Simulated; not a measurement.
# O18B12, a composed functional: a self-consistent calculation at fixed positions

Program: an electronic-structure code (development build), plane waves with its own PAW datasets. The cell is a slab in vacuum. It was generated, and needn't be a real material.

## Input

Lengths are in Å, energies in eV and positions fractional. Keys for the starting density, mixing and convergence are left out.

```yaml
crystal:
  lattice:
    - [4.321522, 0.0, 0.0]
    - [-0.462293, 8.496342, 0.0]
    - [0.0, 0.0, 19.622722]
  atoms:
    - { symbol: O, position: [0.891731, 0.11497, 0.128088] }
    - { symbol: O, position: [0.420328, 0.08777, 0.319025] }
    - { symbol: O, position: [0.07502, 0.437165, 0.176876] }
    - { symbol: O, position: [0.596962, 0.415115, 0.366935] }
    - { symbol: O, position: [0.180356, 0.775558, 0.119466] }
    - { symbol: O, position: [0.69476, 0.760217, 0.309777] }
    - { symbol: O, position: [0.564117, 0.872287, 0.041607] }
    - { symbol: O, position: [0.086363, 0.846482, 0.232314] }
    - { symbol: O, position: [0.672047, 0.525677, 0.100027] }
    - { symbol: O, position: [0.185709, 0.50576, 0.291374] }
    - { symbol: O, position: [0.390771, 0.19475, 0.089331] }
    - { symbol: O, position: [0.909796, 0.170642, 0.28096] }
    - { symbol: O, position: [0.960797, 0.325062, 0.04659] }
    - { symbol: O, position: [0.475361, 0.300379, 0.235304] }
    - { symbol: O, position: [0.205175, 0.66113, 0.012427] }
    - { symbol: O, position: [0.718841, 0.636306, 0.204422] }
    - { symbol: O, position: [0.473283, 0.974626, 0.173387] }
    - { symbol: O, position: [0.975976, 0.947566, 0.364017] }
    - { symbol: B, position: [0.080405, 0.214621, 0.088795] }
    - { symbol: B, position: [0.583918, 0.197218, 0.278618] }
    - { symbol: B, position: [0.835277, 0.537101, 0.160246] }
    - { symbol: B, position: [0.344162, 0.518453, 0.350591] }
    - { symbol: B, position: [0.237019, 0.865198, 0.176334] }
    - { symbol: B, position: [0.758415, 0.845962, 0.36192] }
    - { symbol: B, position: [0.332731, 0.76995, 0.055611] }
    - { symbol: B, position: [0.837909, 0.745275, 0.246561] }
    - { symbol: B, position: [0.728716, 0.435283, 0.046367] }
    - { symbol: B, position: [0.251762, 0.41045, 0.237183] }
    - { symbol: B, position: [0.591108, 0.09608, 0.131065] }
    - { symbol: B, position: [0.086728, 0.068427, 0.32256] }
kpoints:
  mp_grid: { grid: [4, 2, 1], shift: [0.5, 0.5, 0.0] }
magnetization:
  spin_polarized: false
scf:
  occupations: { method: gaussian, width: 0.2996 }
  lower_state_search: "off"
hamiltonian:
  pseudopotentials: { kind: paw }
  xc:
    exchange: { pbe: { weight: 1.0, kappa: 0.788, mu: 0.1675 } }
    correlation: lyp
basis:
  ecutwfc: 420
```

## Result

- Free energy: -12008.4689 eV per cell, -400.2823 eV per atom (its zero depends on the PAW datasets)
- Energy extrapolated to zero smearing: -12008.2914 eV per cell
- Valence electrons: 144
- k-points at the start of the run: 4
- Spin: not polarised

Electrons near each atom are the smooth valence density's integral over a sphere (radii in Å: O 0.95, B 1.15). The spheres may overlap, only waves up to 11 Å⁻¹ are summed, and the values aren't ionic charges.

| Atom | Electrons |
|---|---|
| O 1 | 6.10 |
| O 2 | 5.96 |
| O 3 | 5.96 |
| O 4 | 5.56 |
| O 5 | 6.01 |
| O 6 | 6.09 |
| O 7 | 5.69 |
| O 8 | 6.13 |
| O 9 | 6.03 |
| O 10 | 6.03 |
| O 11 | 5.95 |
| O 12 | 5.93 |
| O 13 | 5.96 |
| O 14 | 6.07 |
| O 15 | 5.63 |
| O 16 | 6.12 |
| O 17 | 6.05 |
| O 18 | 6.12 |
| B 19 | 5.27 |
| B 20 | 5.16 |
| B 21 | 5.27 |
| B 22 | 3.84 |
| B 23 | 5.89 |
| B 24 | 5.22 |
| B 25 | 5.50 |
| B 26 | 5.41 |
| B 27 | 4.02 |
| B 28 | 4.95 |
| B 29 | 5.07 |
| B 30 | 4.68 |

Long-wave Fourier components of the smooth valence density, as its integral over the cell times exp(-iG·r), in electrons:

| h k l | d, Å | Re | Im |
|---|---|---|---|
| 0 0 1 | 19.623 | 36.6 | -105 |
| 0 0 2 | 9.811 | -31.0 | -24.5 |
| 0 1 0 | 8.496 | 0.45 | 0.76 |
| 0 1 1 | 7.797 | -6.03 | -0.03 |
| 0 1 -1 | 7.797 | -2.31 | 4.79 |
| 0 0 3 | 6.541 | 14.1 | -8.66 |
| 0 1 2 | 6.423 | -3.67 | 5.71 |
| 0 1 -2 | 6.423 | -2.61 | 0.24 |
| 0 1 3 | 5.183 | -1.74 | -1.91 |
| 0 1 -3 | 5.183 | 3.15 | 2.80 |
| 0 0 4 | 4.906 | -6.65 | -27.0 |
| 1 0 0 | 4.315 | 0.14 | 0.69 |
| 0 1 4 | 4.248 | -16.1 | 0.85 |
| 0 1 -4 | 4.248 | -0.53 | 8.20 |

This state isn't known to be the ground state.
